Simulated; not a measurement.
# Ni2O2, PBE: a self-consistent calculation at fixed positions

Program: an electronic-structure code (development build), plane waves with its own PAW datasets. The cell is a known structure type with other elements put in, at an estimated volume. It was generated, and needn't be a real material.

## Input

Lengths are in Å, energies in eV and positions fractional. Keys for the starting density, mixing and convergence are left out.

```yaml
crystal:
  lattice:
    - [3.131672, 0.0, 0.0]
    - [0.0, 3.131672, 0.0]
    - [0.0, 0.0, 3.983368]
  atoms:
    - { symbol: Ni, position: [0.0, 0.5, 0.2385], spin: 1.19, spin_axis: [0.87805, -0.21596, -0.42706] }
    - { symbol: Ni, position: [0.5, 0.0, 0.7615], spin: 1.19, spin_axis: [-0.29401, -0.94755, -0.12534] }
    - { symbol: O, position: [0.0, 0.0, 0.0] }
    - { symbol: O, position: [0.5, 0.5, 0.0] }
kpoints:
  mp_grid: { grid: [6, 6, 5], shift: [0.0, 0.0, 0.5] }
magnetization:
  noncollinear: true
  spin_orbit: false
scf:
  occupations: { method: fermi_dirac }
hamiltonian:
  pseudopotentials: { kind: paw }
  xc: pbe
basis:
  ecutwfc: 420
```

## Result

The moments were held by a constraint that the input above leaves out: spin_locking {"lock_directions": true}.

- Free energy: -12808.6666 eV per cell, -3202.1667 eV per atom (its zero depends on the PAW datasets)
- Energy extrapolated to zero smearing: -12808.6059 eV per cell
- Valence electrons: 48
- k-points at the start of the run: 30
- Spin: spinor wavefunctions, with every site's spin moment under 0.01 μB

Electrons near each atom are the smooth valence density's integral over a sphere (radii in Å: Ni 1.38, O 0.95). The spheres may overlap, only waves up to 11 Å⁻¹ are summed, and the values aren't ionic charges.

| Atom | Electrons |
|---|---|
| Ni 1 | 18.80 |
| Ni 2 | 18.80 |
| O 3 | 5.81 |
| O 4 | 5.81 |

Long-wave Fourier components of the smooth valence density, as its integral over the cell times exp(-iG·r), in electrons:

| h k l | d, Å | Re | Im |
|---|---|---|---|
| 0 0 1 | 3.983 | 12.2 | 0.00 |
| 0 1 1 | 2.462 | 0.00 | 24.2 |
| 0 1 -1 | 2.462 | 0.00 | -24.2 |
| 1 0 1 | 2.462 | 0.00 | -24.2 |
| 1 0 -1 | 2.462 | 0.00 | 24.2 |
| 1 1 0 | 2.214 | -15.9 | 0.00 |
| 1 -1 0 | 2.214 | -15.9 | 0.00 |
| 0 0 2 | 1.992 | -14.6 | 0.00 |
| 1 1 1 | 1.935 | 4.23 | 0.00 |
| 1 1 -1 | 1.935 | 4.23 | 0.00 |
| 1 -1 1 | 1.935 | 4.23 | 0.00 |
| 1 -1 -1 | 1.935 | 4.23 | 0.00 |
| 0 1 2 | 1.681 | 0.00 | 2.65 |
| 0 1 -2 | 1.681 | 0.00 | -2.65 |
